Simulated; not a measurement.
# BaNb4O6, r2SCAN: a self-consistent calculation at fixed positions

Program: an electronic-structure code (development build), plane waves with its own PAW datasets. The cell is a known structure type with other elements put in, at an estimated volume. It was generated, and needn't be a real material.

## Input

Lengths are in Å, energies in eV and positions fractional. Keys for the starting density, mixing and convergence are left out.

```yaml
crystal:
  lattice:
    - [4.103942, 0.0, 0.0]
    - [0.0, 4.103942, 0.0]
    - [0.0, 0.0, 8.184883]
  atoms:
    - { symbol: Ba, position: [0.0, 0.0, 0.0] }
    - { symbol: Nb, position: [0.0, 0.5, 0.5] }
    - { symbol: Nb, position: [0.5, 0.0, 0.5] }
    - { symbol: Nb, position: [0.5, 0.5, 0.2418] }
    - { symbol: Nb, position: [0.5, 0.5, 0.7582] }
    - { symbol: O, position: [0.5, 0.5, 0.0] }
    - { symbol: O, position: [0.5, 0.0, 0.247] }
    - { symbol: O, position: [0.0, 0.5, 0.247] }
    - { symbol: O, position: [0.5, 0.0, 0.753] }
    - { symbol: O, position: [0.0, 0.5, 0.753] }
    - { symbol: O, position: [0.0, 0.0, 0.5] }
kpoints:
  mp_grid: { grid: [5, 5, 3], shift: [0.0, 0.0, 0.0] }
magnetization:
  spin_polarized: false
scf:
  occupations: { method: fermi_dirac }
  lower_state_search: "off"
hamiltonian:
  pseudopotentials: { kind: paw }
  xc: r2scan
basis:
  ecutwfc: 500
```

## Result

- Free energy: -27643.5770 eV per cell, -2513.0525 eV per atom (its zero depends on the PAW datasets)
- Energy extrapolated to zero smearing: -27643.5303 eV per cell
- Valence electrons: 98
- k-points at the start of the run: 12
- Spin: not polarised

Electrons near each atom are the smooth valence density's integral over a sphere (radii in Å: Ba 1.40, Nb 1.40, O 0.95). The spheres may overlap, only waves up to 11 Å⁻¹ are summed, and the values aren't ionic charges.

| Atom | Electrons |
|---|---|
| Ba 1 | 7.41 |
| Nb 2 | 11.90 |
| Nb 3 | 11.90 |
| Nb 4 | 11.92 |
| Nb 5 | 11.92 |
| O 6 | 5.83 |
| O 7 | 5.84 |
| O 8 | 5.84 |
| O 9 | 5.84 |
| O 10 | 5.84 |
| O 11 | 5.91 |

Long-wave Fourier components of the smooth valence density, as its integral over the cell times exp(-iG·r), in electrons:

| h k l | d, Å | Re | Im |
|---|---|---|---|
| 0 0 1 | 8.185 | -13.5 | 0.00 |
| 0 1 0 | 4.104 | -12.7 | 0.00 |
| 1 0 0 | 4.104 | -12.7 | 0.00 |
| 0 0 2 | 4.092 | -4.46 | 0.00 |
| 0 1 1 | 3.669 | -5.73 | 0.00 |
| 0 1 -1 | 3.669 | -5.73 | 0.00 |
| 1 0 1 | 3.669 | -5.73 | 0.00 |
| 1 0 -1 | 3.669 | -5.73 | 0.00 |
| 1 1 0 | 2.902 | -5.38 | 0.00 |
| 1 -1 0 | 2.902 | -5.38 | 0.00 |
| 0 1 2 | 2.898 | 15.7 | 0.00 |
| 0 1 -2 | 2.898 | 15.7 | 0.00 |
| 1 0 2 | 2.898 | 15.7 | 0.00 |
| 1 0 -2 | 2.898 | 15.7 | 0.00 |

This state isn't known to be the ground state.
